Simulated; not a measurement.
# Os2Sb4, LDA with spin-orbit coupling: a self-consistent calculation at fixed positions

Program: an electronic-structure code (development build), plane waves with its own PAW datasets. The cell is strained, with displaced atoms. It was generated, and needn't be a real material.

## Input

Lengths are in Å, energies in eV and positions fractional. Keys for the starting density, mixing and convergence are left out.

```yaml
crystal:
  lattice:
    - [5.816884, 0.010864, 0.055032]
    - [0.012228, 6.647167, -0.027524]
    - [0.029742, -0.013216, 3.180147]
  atoms:
    - { symbol: Os, position: [0.028909, 0.99575, 0.039787], spin: 2, spin_axis: [0.00935, -0.00416, 0.99995] }
    - { symbol: Os, position: [0.484843, 0.52528, 0.545802], spin: 2, spin_axis: [0.00935, -0.00416, 0.99995] }
    - { symbol: Sb, position: [0.167343, 0.38845, 0.912635] }
    - { symbol: Sb, position: [0.874421, 0.621325, 0.045322] }
    - { symbol: Sb, position: [0.627841, 0.168889, 0.449153] }
    - { symbol: Sb, position: [0.343629, 0.88876, 0.4612] }
kpoints:
  mp_grid: { grid: [3, 3, 6], shift: [0.0, 0.0, 0.0] }
magnetization:
  noncollinear: true
  spin_orbit: true
scf:
  occupations: { method: fermi_dirac, width: 0.0719 }
hamiltonian:
  pseudopotentials: { kind: paw_fr }
  xc: lda
basis:
  ecutwfc: 420
```

## Result

- Free energy: -47641.6299 eV per cell, -7940.2716 eV per atom (its zero depends on the PAW datasets)
- Energy extrapolated to zero smearing: -47641.6178 eV per cell
- Valence electrons: 92
- k-points at the start of the run: 54
- Spin: spinor wavefunctions, with every site's spin moment under 0.01 μB

Electrons near each atom are the smooth valence density's integral over a sphere (radii in Å: Os 1.40, Sb 1.40). The spheres may overlap, only waves up to 11 Å⁻¹ are summed, and the values aren't ionic charges.

| Atom | Electrons |
|---|---|
| Os 1 | 14.93 |
| Os 2 | 15.12 |
| Sb 3 | 13.70 |
| Sb 4 | 13.48 |
| Sb 5 | 13.37 |
| Sb 6 | 13.66 |

Long-wave Fourier components of the smooth valence density, as its integral over the cell times exp(-iG·r), in electrons:

| h k l | d, Å | Re | Im |
|---|---|---|---|
| 0 1 0 | 6.647 | -2.87 | 0.23 |
| 1 0 0 | 5.816 | -0.78 | -7.24 |
| 1 1 0 | 4.385 | 6.73 | 0.53 |
| 1 -1 0 | 4.369 | 3.65 | -5.72 |
| 0 2 0 | 3.324 | 18.2 | -1.35 |
| 0 0 1 | 3.180 | -0.92 | -2.56 |
| 2 0 0 | 2.908 | 8.70 | -0.95 |
| 1 2 0 | 2.890 | 29.0 | -6.14 |
| 1 -2 0 | 2.881 | -21.8 | -9.53 |
| 0 1 -1 | 2.878 | -8.39 | 10.9 |
| 0 1 1 | 2.859 | -2.03 | -7.55 |
| 1 0 1 | 2.812 | 41.2 | -1.27 |
| 1 0 -1 | 2.768 | 29.6 | 0.83 |
| 2 1 0 | 2.668 | -21.6 | -0.90 |

This state isn't known to be the ground state.
